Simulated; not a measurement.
# Fe2C2O6, a composed functional: a self-consistent calculation at fixed positions

Program: an electronic-structure code (development build), plane waves with its own PAW datasets. The cell is a known structure type with other elements put in, at an estimated volume. It was generated, and needn't be a real material.

## Input

Lengths are in Å, energies in eV and positions fractional. Keys for the starting density, mixing and convergence are left out.

```yaml
crystal:
  lattice:
    - [4.72856, 0.0, 0.0]
    - [-2.36428, 4.09506, 0.0]
    - [-2.36428, 1.36502, 5.06142]
  atoms:
    - { symbol: Fe, position: [0.0, 0.0, 0.0] }
    - { symbol: Fe, position: [0.5, 0.5, 0.5] }
    - { symbol: C, position: [0.25, 0.75, 0.75] }
    - { symbol: C, position: [0.75, 0.25, 0.25] }
    - { symbol: O, position: [0.5261, 0.75, 0.75] }
    - { symbol: O, position: [0.25, 0.0261, 0.75] }
    - { symbol: O, position: [0.9739, 0.4739, 0.75] }
    - { symbol: O, position: [0.4739, 0.25, 0.25] }
    - { symbol: O, position: [0.75, 0.9739, 0.25] }
    - { symbol: O, position: [0.0261, 0.5261, 0.25] }
kpoints:
  mp_grid: { grid: [5, 5, 4], shift: [0.0, 0.0, 0.5] }
magnetization:
  spin_polarized: false
scf:
  occupations: { method: fermi_dirac, width: 0.0412 }
  lower_state_search: "off"
hamiltonian:
  pseudopotentials: { kind: paw }
  xc: { exchange: { b88: 0.32, rpbe: 0.68 }, correlation: pbesol }
basis:
  ecutwfc: 420
```

## Result

- Free energy: -12903.6375 eV per cell, -1290.3637 eV per atom (its zero depends on the PAW datasets)
- Energy extrapolated to zero smearing: -12903.6374 eV per cell
- Valence electrons: 76
- k-points at the start of the run: 30
- Spin: not polarised

Electrons near each atom are the smooth valence density's integral over a sphere (radii in Å: Fe 1.40, C 1.06, O 0.95). The spheres may overlap, only waves up to 11 Å⁻¹ are summed, and the values aren't ionic charges.

| Atom | Electrons |
|---|---|
| Fe 1 | 15.45 |
| Fe 2 | 15.45 |
| C 3 | 5.73 |
| C 4 | 5.73 |
| O 5 | 5.91 |
| O 6 | 5.91 |
| O 7 | 5.91 |
| O 8 | 5.91 |
| O 9 | 5.91 |
| O 10 | 5.91 |

Long-wave Fourier components of the smooth valence density, as its integral over the cell times exp(-iG·r), in electrons:

| h k l | d, Å | Re | Im |
|---|---|---|---|
| 1 0 -1 | 3.604 | 13.5 | 0.00 |
| 1 -1 0 | 3.604 | 13.5 | 0.00 |
| 0 1 1 | 3.604 | 13.5 | 0.00 |
| 1 0 1 | 2.784 | 31.1 | 0.00 |
| 0 1 -1 | 2.784 | 31.1 | 0.00 |
| 1 -1 -2 | 2.784 | 31.1 | 0.00 |
| 0 0 2 | 2.531 | -6.17 | 0.00 |
| 2 -1 -1 | 2.364 | 13.0 | 0.00 |
| 1 1 0 | 2.364 | 13.0 | 0.00 |
| 1 -2 -1 | 2.364 | 13.0 | 0.00 |
| 1 1 1 | 2.142 | 15.1 | 0.00 |
| 1 1 -1 | 2.142 | -15.1 | 0.00 |
| 1 -2 0 | 2.142 | 15.1 | 0.00 |
| 1 -2 -2 | 2.142 | -15.1 | 0.00 |

This state isn't known to be the ground state.
